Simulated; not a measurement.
# HgYb, r2SCAN: a self-consistent calculation at fixed positions

Program: an electronic-structure code (development build), plane waves with its own PAW datasets. The cell is disordered. It was generated, and needn't be a real material.

## Input

Lengths are in Å, energies in eV and positions fractional. Keys for the starting density, mixing and convergence are left out.

```yaml
crystal:
  lattice:
    - [3.904971, -0.77235, -0.247418]
    - [0.11736, 4.094747, -0.23537]
    - [-0.870849, -0.038647, 3.68275]
  atoms:
    - { symbol: Hg, position: [0.173113, 0.969966, 0.059985] }
    - { symbol: Yb, position: [0.501139, 0.505902, 0.672511] }
kpoints:
  mp_grid: { grid: [5, 5, 5], shift: [0.0, 0.5, 0.5] }
magnetization:
  spin_polarized: false
scf:
  occupations: { method: methfessel_paxton, width: 0.0139 }
  lower_state_search: standard
hamiltonian:
  pseudopotentials: { kind: paw }
  xc: r2scan
basis:
  ecutwfc: 500
```

## Result

- Free energy: -27634.3641 eV per cell, -13817.1821 eV per atom (its zero depends on the PAW datasets)
- Energy extrapolated to zero smearing: -27634.3641 eV per cell
- Valence electrons: 44
- k-points at the start of the run: 63
- Spin: not polarised

Electrons near each atom are the smooth valence density's integral over a sphere (radii in Å: Hg 1.40, Yb 1.40). The spheres may overlap, only waves up to 11 Å⁻¹ are summed, and the values aren't ionic charges.

| Atom | Electrons |
|---|---|
| Hg 1 | 18.70 |
| Yb 2 | 22.03 |

Long-wave Fourier components of the smooth valence density, as the integral over the cell of the density times exp(-iG·r), in electrons:

| h k l | d, Å | Re | Im |
|---|---|---|---|
| 0 1 0 | 4.017 | -3.97 | 3.55 |
| 1 0 0 | 3.754 | -11.6 | -12.9 |
| 0 0 1 | 3.600 | 4.87 | 10.7 |
| 1 0 -1 | 3.106 | 17.7 | 6.36 |
| 1 -1 0 | 3.048 | 20.2 | -11.6 |
| 0 1 -1 | 2.865 | 18.1 | 20.3 |
| 0 1 1 | 2.529 | 16.7 | -15.3 |
| 1 -1 -1 | 2.518 | -0.03 | -21.5 |
| 1 1 0 | 2.514 | 21.2 | -8.80 |
| 1 1 -1 | 2.400 | 1.35 | -17.2 |
| 1 0 1 | 2.279 | 7.27 | -21.4 |
| 1 -1 1 | 2.172 | -7.17 | 2.68 |
| 0 2 0 | 2.009 | 19.2 | 1.97 |
| 1 -2 0 | 1.931 | -10.7 | -8.00 |

This state isn't known to be the ground state.
